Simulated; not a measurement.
# F8Cs2Sb2, PBE: a self-consistent calculation at fixed positions

Program: an electronic-structure code (development build), plane waves with its own PAW datasets. The cell is a known structure type with other elements put in, then strained and with its atoms displaced. It was generated, and needn't be a real material.

## Input

Lengths are in Å, energies in eV and positions fractional. Keys for the starting density, mixing and convergence are left out.

```yaml
crystal:
  lattice:
    - [6.705255, 0.009151, 0.000323]
    - [0.006759, 4.978081, -0.018]
    - [-3.222072, -0.033504, 8.003247]
  atoms:
    - { symbol: F, position: [0.555796, 0.965152, 0.712903] }
    - { symbol: F, position: [0.436274, 0.444851, 0.292123] }
    - { symbol: Cs, position: [0.081125, 0.759555, 0.780348] }
    - { symbol: Cs, position: [0.893297, 0.274944, 0.208297] }
    - { symbol: F, position: [0.518482, 0.376735, 0.860633] }
    - { symbol: F, position: [0.509732, 0.861642, 0.149491] }
    - { symbol: Sb, position: [0.529492, 0.260419, 0.698237] }
    - { symbol: Sb, position: [0.443792, 0.77627, 0.308849] }
    - { symbol: F, position: [0.843173, 0.31152, 0.81109] }
    - { symbol: F, position: [0.164787, 0.851906, 0.17275] }
    - { symbol: F, position: [0.224556, 0.277079, 0.587413] }
    - { symbol: F, position: [0.773843, 0.786212, 0.420023] }
kpoints:
  mp_grid: { grid: [3, 4, 3], shift: [0.5, 0.5, 0.0] }
magnetization:
  spin_polarized: false
scf:
  occupations: { method: fermi_dirac }
  lower_state_search: "off"
hamiltonian:
  pseudopotentials: { kind: paw }
  xc: pbe
basis:
  ecutwfc: 420
```

## Result

- Free energy: -30771.0689 eV per cell, -2564.2557 eV per atom (its zero depends on the PAW datasets)
- Energy extrapolated to zero smearing: -30771.0689 eV per cell
- Valence electrons: 104
- k-points at the start of the run: 18
- Spin: not polarised

Electrons near each atom are the smooth valence density's integral over a sphere (radii in Å: F 0.96, Cs 1.40, Sb 1.40). The spheres may overlap, only waves up to 11 Å⁻¹ are summed, and the values aren't ionic charges.

| Atom | Electrons |
|---|---|
| F 1 | 7.23 |
| F 2 | 6.94 |
| Cs 3 | 6.69 |
| Cs 4 | 6.69 |
| F 5 | 7.12 |
| F 6 | 6.96 |
| Sb 7 | 17.19 |
| Sb 8 | 15.46 |
| F 9 | 6.76 |
| F 10 | 6.82 |
| F 11 | 6.77 |
| F 12 | 6.72 |

Long-wave Fourier components of the smooth valence density, as its integral over the cell times exp(-iG·r), in electrons:

| h k l | d, Å | Re | Im |
|---|---|---|---|
| 0 0 1 | 8.003 | -7.23 | 0.70 |
| 1 0 0 | 6.220 | -29.8 | -0.38 |
| 1 0 -1 | 6.148 | 14.8 | 0.78 |
| 0 1 0 | 4.978 | 2.12 | -1.36 |
| 0 1 -1 | 4.241 | -31.0 | 3.05 |
| 0 1 1 | 4.213 | 30.2 | -3.85 |
| 1 0 1 | 4.208 | -2.56 | 1.64 |
| 1 0 -2 | 4.142 | 28.9 | 1.84 |
| 0 0 2 | 4.002 | -39.8 | -0.46 |
| 1 -1 0 | 3.887 | -6.98 | -0.66 |
| 1 1 0 | 3.886 | 6.08 | 0.45 |
| 1 1 -1 | 3.879 | 39.2 | -1.01 |
| 1 -1 -1 | 3.859 | -35.5 | -1.85 |
| 2 0 -1 | 3.352 | -8.75 | -5.71 |

This state isn't known to be the ground state.
